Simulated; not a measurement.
# TeClS3Cu2Au, r2SCAN: a self-consistent calculation at fixed positions

Program: an electronic-structure code (development build), plane waves with its own PAW datasets. The cell is a crystal's, with a point defect. It was generated, and needn't be a real material.

## Input

Lengths are in Å, energies in eV and positions fractional. Keys for the starting density, mixing and convergence are left out.

```yaml
crystal:
  lattice:
    - [3.650435, 2.258885, 3.585511]
    - [-3.536395, 2.186221, 3.508985]
    - [-0.005909, -4.353421, 3.491054]
  atoms:
    - { symbol: Te, position: [0.257988, 0.200064, 0.289005] }
    - { symbol: Cl, position: [0.536262, 0.617423, 0.547171] }
    - { symbol: S, position: [0.938015, 0.450166, 0.920277] }
    - { symbol: S, position: [0.954452, 0.002872, 0.454089] }
    - { symbol: S, position: [0.440671, 0.009825, 0.983151] }
    - { symbol: Cu, position: [0.74501, 0.205534, 0.771104] }
    - { symbol: Cu, position: [0.808722, 0.771083, 0.218879] }
    - { symbol: Au, position: [0.145397, 0.776011, 0.719999] }
kpoints:
  mp_grid: { grid: [3, 4, 3], shift: [0.0, 0.0, 0.5] }
magnetization:
  spin_polarized: false
scf:
  occupations: { method: gaussian, width: 0.015 }
  lower_state_search: "off"
hamiltonian:
  pseudopotentials: { kind: paw }
  xc: r2scan
basis:
  ecutwfc: 500
```

## Result

- Free energy: -37220.7980 eV per cell, -4652.5998 eV per atom (its zero depends on the PAW datasets)
- Energy extrapolated to zero smearing: -37220.7980 eV per cell
- Valence electrons: 98
- k-points at the start of the run: 19
- Spin: not polarised

Electrons near each atom are the smooth valence density's integral over a sphere (radii in Å: Te 1.40, Cl 1.28, S 1.32, Cu 1.40, Au 1.40). The spheres may overlap, only waves up to 11 Å⁻¹ are summed, and the values aren't ionic charges.

| Atom | Electrons |
|---|---|
| Te 1 | 14.30 |
| Cl 2 | 6.33 |
| S 3 | 5.45 |
| S 4 | 5.99 |
| S 5 | 5.53 |
| Cu 6 | 18.73 |
| Cu 7 | 18.45 |
| Au 8 | 18.18 |

Long-wave Fourier components of the smooth valence density, as its integral over the cell times exp(-iG·r), in electrons:

| h k l | d, Å | Re | Im |
|---|---|---|---|
| 0 0 1 | 5.543 | -1.67 | 6.48 |
| 1 0 0 | 5.514 | 13.9 | 10.3 |
| 0 1 0 | 5.361 | 14.2 | 6.02 |
| 1 1 0 | 4.157 | 2.65 | 9.94 |
| 1 0 1 | 4.059 | -1.50 | 9.77 |
| 0 1 1 | 4.015 | 6.56 | -5.47 |
| 1 0 -1 | 3.774 | 1.82 | 5.95 |
| 0 1 -1 | 3.710 | -6.65 | -1.01 |
| 1 -1 0 | 3.592 | 1.54 | -12.0 |
| 1 1 1 | 3.528 | -14.9 | 48.7 |
| 1 1 -1 | 3.154 | -6.17 | -43.7 |
| 1 -1 -1 | 3.022 | -8.11 | 44.1 |
| 1 -1 1 | 3.007 | -11.4 | -46.9 |
| 0 0 2 | 2.771 | -36.3 | 0.25 |

This state isn't known to be the ground state.
